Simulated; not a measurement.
# Cl2O8Cu4As2, r2SCAN: a self-consistent calculation at fixed positions

Program: an electronic-structure code (development build), plane waves with its own PAW datasets. The cell is strained, with displaced atoms. It was generated, and needn't be a real material.

## Input

Lengths are in Å, energies in eV and positions fractional. Keys for the starting density, mixing and convergence are left out.

```yaml
crystal:
  lattice:
    - [7.062356, -0.022314, 0.00673]
    - [-0.02138, 6.8002, 0.013824]
    - [-0.094114, 0.010652, 5.045595]
  atoms:
    - { symbol: Cl, position: [0.234029, 0.247982, 0.819609] }
    - { symbol: Cl, position: [0.758982, 0.746507, 0.160306] }
    - { symbol: O, position: [0.201728, 0.536161, 0.307657] }
    - { symbol: O, position: [0.803546, 0.038627, 0.717418] }
    - { symbol: O, position: [0.798538, 0.439263, 0.68873] }
    - { symbol: O, position: [0.202977, 0.9439, 0.308216] }
    - { symbol: Cu, position: [0.997697, 0.000135, 0.015237] }
    - { symbol: Cu, position: [0.002955, 0.499421, 0.992237] }
    - { symbol: O, position: [0.43826, 0.765374, 0.659921] }
    - { symbol: O, position: [0.552283, 0.254873, 0.330232] }
    - { symbol: O, position: [0.052069, 0.759478, 0.77038] }
    - { symbol: O, position: [0.935208, 0.234098, 0.236638] }
    - { symbol: Cu, position: [0.276912, 0.260913, 0.358993] }
    - { symbol: Cu, position: [0.733484, 0.752645, 0.641957] }
    - { symbol: As, position: [0.253973, 0.74453, 0.503641] }
    - { symbol: As, position: [0.754857, 0.240483, 0.495153] }
kpoints:
  mp_grid: { grid: [3, 3, 4], shift: [0.5, 0.5, 0.0] }
magnetization:
  spin_polarized: false
scf:
  occupations: { method: fermi_dirac, width: 0.0661 }
  lower_state_search: "off"
hamiltonian:
  pseudopotentials: { kind: paw }
  xc: r2scan
basis:
  ecutwfc: 500
```

## Result

- Free energy: -42961.5754 eV per cell, -2685.0985 eV per atom (its zero depends on the PAW datasets)
- Energy extrapolated to zero smearing: -42961.4778 eV per cell
- Valence electrons: 168
- k-points at the start of the run: 19
- Spin: not polarised

Electrons near each atom are the smooth valence density's integral over a sphere (radii in Å: Cl 1.28, O 0.95, Cu 1.40, As 1.40). The spheres may overlap, only waves up to 11 Å⁻¹ are summed, and the values aren't ionic charges.

| Atom | Electrons |
|---|---|
| Cl 1 | 6.24 |
| Cl 2 | 6.23 |
| O 3 | 5.72 |
| O 4 | 5.69 |
| O 5 | 5.76 |
| O 6 | 5.74 |
| Cu 7 | 18.52 |
| Cu 8 | 18.26 |
| O 9 | 5.98 |
| O 10 | 5.79 |
| O 11 | 5.58 |
| O 12 | 5.65 |
| Cu 13 | 18.49 |
| Cu 14 | 18.28 |
| As 15 | 16.57 |
| As 16 | 16.12 |

Long-wave Fourier components of the smooth valence density, as its integral over the cell times exp(-iG·r), in electrons:

| h k l | d, Å | Re | Im |
|---|---|---|---|
| 1 0 0 | 7.061 | 38.7 | 0.15 |
| 0 1 0 | 6.800 | 0.69 | -0.28 |
| 0 0 1 | 5.046 | -18.5 | -0.47 |
| 1 -1 0 | 4.913 | 6.47 | 2.80 |
| 1 1 0 | 4.883 | -4.90 | 3.37 |
| 1 0 -1 | 4.140 | 66.5 | 0.49 |
| 1 0 1 | 4.071 | 11.5 | 2.22 |
| 0 1 1 | 4.060 | -29.5 | 0.21 |
| 0 1 -1 | 4.044 | 31.2 | 0.55 |
| 1 -1 -1 | 3.547 | 13.3 | 1.38 |
| 2 0 0 | 3.531 | -29.7 | 3.98 |
| 1 1 -1 | 3.525 | -14.3 | 2.87 |
| 1 -1 1 | 3.494 | 5.82 | -2.96 |
| 1 1 1 | 3.493 | -3.81 | -3.50 |

This state isn't known to be the ground state.
